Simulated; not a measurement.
# CePb3, a composed functional: a self-consistent calculation at fixed positions

Program: an electronic-structure code (development build), plane waves with its own PAW datasets. The cell is strained, with displaced atoms. It was generated, and needn't be a real material.

## Input

Lengths are in Å, energies in eV and positions fractional. Keys for the starting density, mixing and convergence are left out.

```yaml
crystal:
  lattice:
    - [4.827589, -0.008855, -0.079809]
    - [-0.008855, 5.012969, 0.000222]
    - [-0.079809, 0.000222, 4.791628]
  atoms:
    - { symbol: Ce, position: [0.988706, 0.007312, 0.965786] }
    - { symbol: Pb, position: [0.988729, 0.472564, 0.479415] }
    - { symbol: Pb, position: [0.520852, 0.009897, 0.497495] }
    - { symbol: Pb, position: [0.475211, 0.494722, 0.996283] }
kpoints:
  mp_grid: { grid: [4, 4, 4], shift: [0.0, 0.5, 0.5] }
magnetization:
  spin_polarized: false
scf:
  occupations: { method: fermi_dirac }
  lower_state_search: "off"
hamiltonian:
  pseudopotentials: { kind: paw }
  xc: { exchange: pbe, correlation: lyp }
basis:
  ecutwfc: 420
```

## Result

- Free energy: -42243.4616 eV per cell, -10560.8654 eV per atom (its zero depends on the PAW datasets)
- Energy extrapolated to zero smearing: -42243.3365 eV per cell
- Valence electrons: 54
- k-points at the start of the run: 32
- Spin: not polarised

Electrons near each atom are the smooth valence density's integral over a sphere (radii in Å: Ce 1.40, Pb 1.40). The spheres may overlap, only waves up to 11 Å⁻¹ are summed, and the values aren't ionic charges.

| Atom | Electrons |
|---|---|
| Ce 1 | 9.36 |
| Pb 2 | 12.11 |
| Pb 3 | 12.13 |
| Pb 4 | 12.10 |

Long-wave Fourier components of the smooth valence density, as its integral over the cell times exp(-iG·r), in electrons:

| h k l | d, Å | Re | Im |
|---|---|---|---|
| 0 1 0 | 5.013 | -2.54 | -3.29 |
| 1 0 0 | 4.826 | -2.55 | 1.06 |
| 0 0 1 | 4.790 | -2.83 | 0.41 |
| 1 -1 0 | 3.483 | -3.02 | 3.22 |
| 1 1 0 | 3.470 | -2.73 | 1.32 |
| 0 1 1 | 3.463 | -3.42 | 3.40 |
| 0 1 -1 | 3.463 | -3.16 | -0.54 |
| 1 0 -1 | 3.457 | -3.03 | -2.70 |
| 1 0 1 | 3.344 | -3.01 | -2.57 |
| 1 -1 -1 | 2.849 | 25.1 | -1.92 |
| 1 1 -1 | 2.843 | 25.0 | -0.30 |
| 1 -1 1 | 2.785 | 24.3 | 2.15 |
| 1 1 1 | 2.779 | 23.7 | 3.68 |
| 0 2 0 | 2.506 | 20.8 | 1.36 |

This state isn't known to be the ground state.
